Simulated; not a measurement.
# F8Zn2Sr2Cl, a composed functional: a self-consistent calculation at fixed positions

Program: an electronic-structure code (development build), plane waves with its own PAW datasets. The cell is a crystal's, with a point defect. It was generated, and needn't be a real material.

## Input

Lengths are in Å, energies in eV and positions fractional. Keys for the starting density, mixing and convergence are left out.

```yaml
crystal:
  lattice:
    - [-0.006318, 5.752429, 0.013264]
    - [5.757474, -0.006318, -0.005559]
    - [2.881526, 2.858865, -6.145661]
  atoms:
    - { symbol: F, position: [0.232916, 0.321133, 0.824481] }
    - { symbol: F, position: [0.06715, 0.187102, 0.335573] }
    - { symbol: F, position: [0.936094, 0.841742, 0.816502] }
    - { symbol: F, position: [0.578104, 0.48466, 0.339608] }
    - { symbol: F, position: [0.523706, 0.911111, 0.664795] }
    - { symbol: F, position: [0.670553, 0.056365, 0.168357] }
    - { symbol: F, position: [0.806555, 0.398788, 0.671245] }
    - { symbol: F, position: [0.157196, 0.780565, 0.169858] }
    - { symbol: Zn, position: [0.011545, 0.01814, 0.986823] }
    - { symbol: Zn, position: [0.754025, 0.236099, 0.494343] }
    - { symbol: Sr, position: [0.533058, 0.504204, 0.982032] }
    - { symbol: Sr, position: [0.253842, 0.740225, 0.512617] }
    - { symbol: Cl, position: [0.801873, 0.723585, 0.437419] }
kpoints:
  mp_grid: { grid: [4, 4, 3], shift: [0.0, 0.5, 0.0] }
magnetization:
  spin_polarized: false
scf:
  occupations: { method: fermi_dirac }
  lower_state_search: "off"
hamiltonian:
  pseudopotentials: { kind: paw }
  xc: { exchange: r2scan, correlation: pbesol }
total_charge: -1
basis:
  ecutwfc: 500
```

## Result

- Free energy: -21367.7750 eV per cell, -1643.6750 eV per atom (its zero depends on the PAW datasets)
- Energy extrapolated to zero smearing: -21367.7749 eV per cell
- Valence electrons: 108
- k-points at the start of the run: 24
- Spin: not polarised

Electrons near each atom are the smooth valence density's integral over a sphere (radii in Å: F 0.96, Zn 1.40, Sr 1.40, Cl 1.28). The spheres may overlap, only waves up to 11 Å⁻¹ are summed, and the values aren't ionic charges.

| Atom | Electrons |
|---|---|
| F 1 | 6.79 |
| F 2 | 6.78 |
| F 3 | 6.75 |
| F 4 | 6.77 |
| F 5 | 6.78 |
| F 6 | 6.76 |
| F 7 | 6.82 |
| F 8 | 6.78 |
| Zn 9 | 11.74 |
| Zn 10 | 11.81 |
| Sr 11 | 7.93 |
| Sr 12 | 7.99 |
| Cl 13 | 6.61 |

Long-wave Fourier components of the smooth valence density, as its integral over the cell times exp(-iG·r), in electrons:

| h k l | d, Å | Re | Im |
|---|---|---|---|
| 0 0 1 | 6.149 | -7.19 | 0.22 |
| 1 0 0 | 5.220 | 8.30 | 13.2 |
| 0 1 1 | 5.218 | 9.09 | -0.05 |
| 0 1 0 | 5.210 | 7.04 | -1.60 |
| 1 0 1 | 5.201 | 7.29 | -11.6 |
| 1 -1 0 | 4.074 | 5.48 | -0.44 |
| 1 1 1 | 4.065 | 4.09 | -1.73 |
| 1 -1 -1 | 3.403 | 24.7 | -1.19 |
| 1 1 0 | 3.394 | 25.5 | -1.74 |
| 1 -1 1 | 3.389 | 23.8 | -0.81 |
| 1 1 2 | 3.388 | 25.7 | -2.86 |
| 1 0 -1 | 3.346 | 6.83 | -13.0 |
| 0 1 2 | 3.343 | 8.67 | -9.50 |
| 0 1 -1 | 3.337 | 9.16 | 4.96 |

This state isn't known to be the ground state.
